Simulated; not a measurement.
# Rh3CaB2, LDA with spin-orbit coupling: a self-consistent calculation at fixed positions

Program: an electronic-structure code (development build), plane waves with its own PAW datasets. The cell is strained, with displaced atoms. It was generated, and needn't be a real material.

## Input

Lengths are in Å, energies in eV and positions fractional. Keys for the starting density, mixing and convergence are left out.

```yaml
crystal:
  lattice:
    - [5.600658, 0.01227, -0.056637]
    - [-2.789703, 4.764834, 0.088299]
    - [-0.029783, 0.03642, 2.889626]
  atoms:
    - { symbol: Rh, position: [0.433529, 0.940901, 0.009104] }
    - { symbol: Rh, position: [0.491058, 0.467262, 0.021244] }
    - { symbol: Rh, position: [0.002646, 0.446481, 0.99995] }
    - { symbol: Ca, position: [0.992035, 0.014774, 0.51855] }
    - { symbol: B, position: [0.39149, 0.690291, 0.589177] }
    - { symbol: B, position: [0.639911, 0.354706, 0.475335] }
kpoints:
  mp_grid: { grid: [4, 4, 6], shift: [0.0, 0.5, 0.5] }
magnetization:
  noncollinear: true
  spin_orbit: true
scf:
  occupations: { method: fermi_dirac }
hamiltonian:
  pseudopotentials: { kind: paw_fr }
  xc: lda
basis:
  ecutwfc: 420
```

## Result

- Free energy: -20914.8391 eV per cell, -3485.8065 eV per atom (its zero depends on the PAW datasets)
- Energy extrapolated to zero smearing: -20914.8196 eV per cell
- Valence electrons: 67
- k-points at the start of the run: 48
- Spin: spinor wavefunctions, with every site's spin moment under 0.01 μB

Electrons near each atom are the smooth valence density's integral over a sphere (radii in Å: Rh 1.40, Ca 1.40, B 1.15). The spheres may overlap, only waves up to 11 Å⁻¹ are summed, and the values aren't ionic charges.

| Atom | Electrons |
|---|---|
| Rh 1 | 16.86 |
| Rh 2 | 17.09 |
| Rh 3 | 16.48 |
| Ca 4 | 8.71 |
| B 5 | 3.63 |
| B 6 | 3.34 |

Long-wave Fourier components of the smooth valence density, as its integral over the cell times exp(-iG·r), in electrons:

| h k l | d, Å | Re | Im |
|---|---|---|---|
| 1 0 0 | 4.839 | -8.22 | -6.05 |
| 1 -1 0 | 4.819 | -6.94 | 3.19 |
| 0 1 0 | 4.770 | -8.42 | -2.81 |
| 0 0 1 | 2.889 | 23.2 | -0.81 |
| 2 -1 0 | 2.800 | -3.25 | 9.99 |
| 1 1 0 | 2.771 | 0.47 | -8.53 |
| 1 -2 0 | 2.759 | -3.88 | 2.16 |
| 1 -1 -1 | 2.511 | -11.9 | 1.15 |
| 0 1 1 | 2.499 | -13.3 | 0.06 |
| 1 0 -1 | 2.486 | -11.7 | -6.57 |
| 1 0 1 | 2.475 | -11.3 | -2.80 |
| 1 -1 1 | 2.445 | -13.4 | 0.55 |
| 0 1 -1 | 2.444 | -11.7 | -2.22 |
| 2 0 0 | 2.420 | 27.5 | 7.45 |

This state isn't known to be the ground state.
